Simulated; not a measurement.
# KCl3Co, r2SCAN +U: a self-consistent calculation at fixed positions

Program: an electronic-structure code (development build), plane waves with its own PAW datasets. The cell is a slab in vacuum. It was generated, and needn't be a real material.

## Input

Lengths are in Å, energies in eV and positions fractional. Keys for the starting density, mixing and convergence are left out.

```yaml
crystal:
  lattice:
    - [4.587049, 0.0, 0.0]
    - [0.056035, -6.454598, 0.0]
    - [0.0, 0.0, 18.74134158]
  atoms:
    - { symbol: K, position: [0.998703, 0.130898, 0.45453857], spin: 0.0 }
    - { symbol: Cl, position: [0.005952, 0.615906, 0.45435494], spin: 0.0 }
    - { symbol: Cl, position: [0.509878, 0.398334, 0.54645723], spin: 0.0 }
    - { symbol: Cl, position: [0.490723, 0.883057, 0.54417926], spin: 0.0 }
    - { symbol: Co, position: [0.4884, 0.638971, 0.45354277], spin: 3.0 }
kpoints:
  mp_grid: { grid: [4, 3, 1], shift: [0.0, 0.0, 0.0] }
magnetization:
  spin_polarized: true
scf:
  occupations: { method: fermi_dirac, width: 0.0356 }
hamiltonian:
  pseudopotentials: { kind: paw }
  xc: r2scan
  hubbard:
    projectors: all-electron-ortho-atomic
    sites: [{ species: Co, l: d, u_eff: 2.88 }]
efield:
  axis: 3
  dipole_correction: true
basis:
  ecutwfc: 500
```

## Result

- Free energy: -9928.6836 eV per cell, -1985.7367 eV per atom (its zero depends on the PAW datasets)
- Energy extrapolated to zero smearing: -9928.6836 eV per cell
- Valence electrons: 47
- k-points at the start of the run: 7
- Spin: collinear
- Total spin moment of the cell: about 3.0 μB

Electrons near each atom are the smooth valence density's integral over a sphere (radii in Å: K 1.40, Cl 1.28, Co 1.39). The spheres may overlap, only waves up to 11 Å⁻¹ are summed, and the values aren't ionic charges. The spin moments are the program's own, from other spheres that don't overlap.

| Atom | Electrons | Spin moment, μB |
|---|---|---|
| K 1 | 7.80 | 0.00 |
| Cl 2 | 6.31 | 0.03 |
| Cl 3 | 6.20 | 0.11 |
| Cl 4 | 6.21 | 0.10 |
| Co 5 | 16.24 | 2.49 |

Eigenvalues of the Hubbard occupation matrices (spin up; spin down):

- Co 5 3d: 0.98 0.99 1.00 1.00 1.00; 0.06 0.14 0.21 0.99 0.99

Long-wave Fourier components of the smooth valence density, as its integral over the cell times exp(-iG·r), in electrons:

| h k l | d, Å | Re | Im |
|---|---|---|---|
| 0 0 1 | 18.741 | -44.4 | -5.16 |
| 0 0 2 | 9.371 | 37.2 | 9.65 |
| 0 1 0 | 6.455 | -9.84 | 10.9 |
| 0 0 3 | 6.247 | -26.9 | -12.9 |
| 0 1 1 | 6.103 | 12.2 | -7.80 |
| 0 1 -1 | 6.103 | 6.32 | -12.9 |
| 0 1 2 | 5.316 | -13.2 | 4.00 |
| 0 1 -2 | 5.316 | -2.23 | 13.5 |
| 0 0 4 | 4.685 | 15.4 | 14.8 |
| 1 0 0 | 4.587 | -13.0 | -1.19 |
| 0 1 3 | 4.489 | 12.7 | -0.11 |
| 0 1 -3 | 4.489 | -1.79 | -12.7 |
| 1 0 1 | 4.455 | 12.0 | -1.02 |
| 1 0 -1 | 4.455 | 12.8 | 3.28 |

This state isn't known to be the ground state.
